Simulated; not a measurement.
# HgCl4, a composed functional: a self-consistent calculation at fixed positions

Program: an electronic-structure code (development build), plane waves with its own PAW datasets. The system is an isolated atom, molecule or cluster in a periodic box.

## Input

Lengths are in Å, energies in eV and positions fractional. Keys for the starting density, mixing and convergence are left out.

```yaml
crystal:
  lattice:
    - [11.017844, 0.0, 0.0]
    - [0.0, 11.017844, 0.0]
    - [0.0, 0.0, 11.017844]
  atoms:
    - { symbol: Hg, position: [0.5, 0.5, 0.5] }
    - { symbol: Cl, position: [0.620201893, 0.620201893, 0.620201893] }
    - { symbol: Cl, position: [0.620201893, 0.379798107, 0.379798107] }
    - { symbol: Cl, position: [0.379798107, 0.620201893, 0.379798107] }
    - { symbol: Cl, position: [0.379798107, 0.379798107, 0.620201893] }
kpoints:
  mp_grid: { grid: [1, 1, 1], shift: [0.0, 0.0, 0.0] }
magnetization:
  spin_polarized: false
scf:
  occupations: { method: fermi_dirac }
  lower_state_search: "off"
hamiltonian:
  pseudopotentials: { kind: paw }
  xc: { exchange: r2scan, correlation: pbesol }
basis:
  ecutwfc: 500
```

## Result

- Free energy: -18187.1891 eV per cell, -3637.4378 eV per atom (its zero depends on the PAW datasets)
- Energy extrapolated to zero smearing: -18186.9932 eV per cell
- Valence electrons: 48
- k-points at the start of the run: 1
- Spin: not polarised

Electrons near each atom are the smooth valence density's integral over a sphere (radii in Å: Hg 1.40, Cl 1.28). The spheres may overlap, only waves up to 11 Å⁻¹ are summed, and the values aren't ionic charges.

| Atom | Electrons |
|---|---|
| Hg 1 | 18.83 |
| Cl 2 | 6.17 |
| Cl 3 | 6.17 |
| Cl 4 | 6.17 |
| Cl 5 | 6.17 |

Long-wave Fourier components of the smooth valence density, as its integral over the cell times exp(-iG·r), in electrons:

| h k l | d, Å | Re | Im |
|---|---|---|---|
| 0 0 1 | 11.018 | -38.5 | 0.00 |
| 0 1 0 | 11.018 | -38.5 | 0.00 |
| 1 0 0 | 11.018 | -38.5 | 0.00 |
| 0 1 1 | 7.791 | 31.7 | 0.00 |
| 0 1 -1 | 7.791 | 31.7 | 0.00 |
| 1 0 1 | 7.791 | 31.7 | 0.00 |
| 1 0 -1 | 7.791 | 31.7 | 0.00 |
| 1 1 0 | 7.791 | 31.7 | 0.00 |
| 1 -1 0 | 7.791 | 31.7 | 0.00 |
| 1 1 1 | 6.361 | -26.8 | -7.69 |
| 1 1 -1 | 6.361 | -26.8 | 7.69 |
| 1 -1 1 | 6.361 | -26.8 | 7.69 |
| 1 -1 -1 | 6.361 | -26.8 | -7.69 |
| 0 0 2 | 5.509 | 18.3 | 0.00 |

This state isn't known to be the ground state.
